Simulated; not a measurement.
# K2H7Si2, PBEsol: a self-consistent calculation at fixed positions

Program: an electronic-structure code (development build), plane waves with its own PAW datasets. The cell is a crystal's, with a point defect. It was generated, and needn't be a real material.

## Input

Lengths are in Å, energies in eV and positions fractional. Keys for the starting density, mixing and convergence are left out.

```yaml
crystal:
  lattice:
    - [4.960207, 0.00474, 0.029038]
    - [0.00474, 4.92032, 0.025933]
    - [0.040738, 0.036382, 6.959978]
  atoms:
    - { symbol: K, position: [0.753597, 0.251122, 0.246844] }
    - { symbol: K, position: [0.248239, 0.757102, 0.75158] }
    - { symbol: H, position: [0.253676, 0.527657, 0.147983] }
    - { symbol: H, position: [0.969923, 0.243001, 0.629534] }
    - { symbol: H, position: [0.25226, 0.954352, 0.144417] }
    - { symbol: H, position: [0.54147, 0.251232, 0.634336] }
    - { symbol: H, position: [0.749521, 0.456704, 0.855074] }
    - { symbol: H, position: [0.457841, 0.749545, 0.364997] }
    - { symbol: H, position: [0.738438, 0.041877, 0.856189] }
    - { symbol: Si, position: [0.755533, 0.241545, 0.747536] }
    - { symbol: Si, position: [0.251602, 0.745147, 0.247587] }
kpoints:
  mp_grid: { grid: [4, 4, 3], shift: [0.0, 0.0, 0.0] }
magnetization:
  spin_polarized: false
scf:
  occupations: { method: fermi_dirac, width: 0.1171 }
  lower_state_search: "off"
hamiltonian:
  pseudopotentials: { kind: paw }
  xc: pbesol
basis:
  ecutwfc: 420
```

## Result

- Free energy: -4379.7538 eV per cell, -398.1594 eV per atom (its zero depends on the PAW datasets)
- Energy extrapolated to zero smearing: -4379.6835 eV per cell
- Valence electrons: 33
- k-points at the start of the run: 26
- Spin: not polarised

Electrons near each atom are the smooth valence density's integral over a sphere (radii in Å: K 1.40, H 0.66, Si 1.40). The spheres may overlap, only waves up to 11 Å⁻¹ are summed, and the values aren't ionic charges.

| Atom | Electrons |
|---|---|
| K 1 | 7.83 |
| K 2 | 7.83 |
| H 3 | 0.84 |
| H 4 | 0.81 |
| H 5 | 0.86 |
| H 6 | 0.82 |
| H 7 | 0.83 |
| H 8 | 0.81 |
| H 9 | 0.88 |
| Si 10 | 4.89 |
| Si 11 | 4.50 |

Long-wave Fourier components of the smooth valence density, as its integral over the cell times exp(-iG·r), in electrons:

| h k l | d, Å | Re | Im |
|---|---|---|---|
| 0 0 1 | 6.959 | 0.60 | 0.49 |
| 1 0 0 | 4.960 | -0.55 | 0.06 |
| 0 1 0 | 4.920 | 0.32 | -0.75 |
| 1 0 1 | 4.062 | 5.78 | 0.40 |
| 0 1 1 | 4.037 | -5.84 | 0.96 |
| 1 0 -1 | 4.017 | -5.21 | -0.61 |
| 0 1 -1 | 3.998 | 5.80 | -0.12 |
| 1 1 0 | 3.496 | 15.8 | -0.98 |
| 1 -1 0 | 3.490 | -15.8 | 0.71 |
| 0 0 2 | 3.480 | -15.5 | -0.88 |
| 1 1 1 | 3.144 | -0.32 | 0.49 |
| 1 -1 1 | 3.121 | 0.59 | -0.54 |
| 1 -1 -1 | 3.119 | -1.15 | -0.24 |
| 1 1 -1 | 3.105 | 0.67 | 0.25 |

This state isn't known to be the ground state.
